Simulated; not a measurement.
# LiBiF6, PBE: a self-consistent calculation at fixed positions

Program: an electronic-structure code (development build), plane waves with its own PAW datasets. The cell is strained, with displaced atoms. It was generated, and needn't be a real material.

## Input

Lengths are in Å, energies in eV and positions fractional. Keys for the starting density, mixing and convergence are left out.

```yaml
crystal:
  lattice:
    - [5.21761, 0.146337, -0.01342]
    - [-2.482073, 4.528954, 0.140569]
    - [-0.096566, -2.928955, 4.293012]
  atoms:
    - { symbol: Li, position: [0.498739, 0.008893, 0.507251] }
    - { symbol: Bi, position: [0.99425, 0.991652, 0.964198] }
    - { symbol: F, position: [0.403313, 0.231965, 0.266423] }
    - { symbol: F, position: [0.032884, 0.418389, 0.24089] }
    - { symbol: F, position: [0.817433, 0.854628, 0.230152] }
    - { symbol: F, position: [0.607827, 0.77792, 0.74808] }
    - { symbol: F, position: [0.972839, 0.584356, 0.759547] }
    - { symbol: F, position: [0.185967, 0.176242, 0.760196] }
kpoints:
  mp_grid: { grid: [4, 5, 4], shift: [0.5, 0.0, 0.0] }
magnetization:
  spin_polarized: false
scf:
  occupations: { method: fermi_dirac }
  lower_state_search: "off"
hamiltonian:
  pseudopotentials: { kind: paw }
  xc: pbe
basis:
  ecutwfc: 420
```

## Result

- Free energy: -17448.2541 eV per cell, -2181.0318 eV per atom (its zero depends on the PAW datasets)
- Energy extrapolated to zero smearing: -17448.2541 eV per cell
- Valence electrons: 60
- k-points at the start of the run: 40
- Spin: not polarised

Electrons near each atom are the smooth valence density's integral over a sphere (radii in Å: Li 1.40, Bi 1.40, F 0.96). The spheres may overlap, only waves up to 11 Å⁻¹ are summed, and the values aren't ionic charges.

| Atom | Electrons |
|---|---|
| Li 1 | 2.35 |
| Bi 2 | 14.70 |
| F 3 | 6.72 |
| F 4 | 6.77 |
| F 5 | 6.77 |
| F 6 | 6.86 |
| F 7 | 6.83 |
| F 8 | 6.85 |

Long-wave Fourier components of the smooth valence density, as the integral over the cell of the density times exp(-iG·r), in electrons:

| h k l | d, Å | Re | Im |
|---|---|---|---|
| 1 0 0 | 4.412 | 15.6 | 0.43 |
| 0 0 1 | 4.376 | 9.23 | 2.28 |
| 0 1 -1 | 4.253 | 16.0 | -0.28 |
| 1 -1 0 | 4.242 | 16.9 | 0.82 |
| 0 1 0 | 3.874 | 9.12 | -0.23 |
| 1 0 -1 | 3.750 | 11.3 | -1.17 |
| 1 -1 1 | 3.611 | 10.1 | 2.68 |
| 1 0 1 | 2.711 | 11.3 | 2.44 |
| 1 1 -1 | 2.706 | -4.43 | 0.37 |
| 1 -1 -1 | 2.683 | 9.44 | -1.09 |
| 2 -1 0 | 2.606 | -4.42 | 0.98 |
| 0 1 -2 | 2.596 | 7.69 | -1.68 |
| 1 -2 1 | 2.577 | -4.95 | -0.33 |
| 1 1 0 | 2.354 | -16.5 | 1.81 |

This state isn't known to be the ground state.
